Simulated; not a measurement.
# Sr2Zn4, r2SCAN: a self-consistent calculation at fixed positions

Program: an electronic-structure code (development build), plane waves with its own PAW datasets. The cell is strained, with displaced atoms. It was generated, and needn't be a real material.

## Input

Lengths are in Å, energies in eV and positions fractional. Keys for the starting density, mixing and convergence are left out.

```yaml
crystal:
  lattice:
    - [-2.463425, 4.033033, 3.984116]
    - [5.016126, -0.000773, 0.05533]
    - [2.462163, 3.990486, -3.942477]
  atoms:
    - { symbol: Sr, position: [0.30106, 0.090545, 0.153423] }
    - { symbol: Sr, position: [0.672664, 0.902884, 0.815788] }
    - { symbol: Zn, position: [0.320388, 0.347721, 0.598973] }
    - { symbol: Zn, position: [0.89642, 0.302742, 0.237338] }
    - { symbol: Zn, position: [0.700075, 0.681585, 0.361255] }
    - { symbol: Zn, position: [0.084013, 0.646835, 0.782448] }
kpoints:
  mp_grid: { grid: [3, 4, 3], shift: [0.0, 0.0, 0.5] }
magnetization:
  spin_polarized: false
scf:
  occupations: { method: fermi_dirac }
  lower_state_search: "off"
hamiltonian:
  pseudopotentials: { kind: paw }
  xc: r2scan
basis:
  ecutwfc: 500
```

## Result

- Free energy: -20413.6547 eV per cell, -3402.2758 eV per atom (its zero depends on the PAW datasets)
- Energy extrapolated to zero smearing: -20413.5987 eV per cell
- Valence electrons: 68
- k-points at the start of the run: 19
- Spin: not polarised

Electrons near each atom are the smooth valence density's integral over a sphere (radii in Å: Sr 1.40, Zn 1.40). The spheres may overlap, only waves up to 11 Å⁻¹ are summed, and the values aren't ionic charges.

| Atom | Electrons |
|---|---|
| Sr 1 | 8.01 |
| Sr 2 | 8.00 |
| Zn 3 | 11.11 |
| Zn 4 | 11.05 |
| Zn 5 | 11.14 |
| Zn 6 | 11.02 |

Long-wave Fourier components of the smooth valence density, as its integral over the cell times exp(-iG·r), in electrons:

| h k l | d, Å | Re | Im |
|---|---|---|---|
| 1 0 0 | 5.688 | 3.95 | 1.11 |
| 0 0 1 | 5.629 | -5.24 | -1.44 |
| 0 1 0 | 4.290 | -8.47 | -0.35 |
| 1 -1 0 | 4.254 | 4.61 | 2.39 |
| 0 1 1 | 4.252 | -0.60 | -1.28 |
| 1 -1 -1 | 4.204 | -12.1 | 1.20 |
| 1 0 1 | 4.012 | 18.6 | -1.13 |
| 1 0 -1 | 3.990 | -7.74 | 0.18 |
| 1 1 0 | 2.946 | -16.0 | 1.20 |
| 1 1 1 | 2.938 | -25.1 | -4.08 |
| 0 1 -1 | 2.930 | 17.3 | 3.15 |
| 1 -1 1 | 2.922 | -14.7 | -4.06 |
| 2 -1 0 | 2.911 | -28.9 | -0.51 |
| 0 1 2 | 2.894 | -19.1 | -3.93 |

This state isn't known to be the ground state.
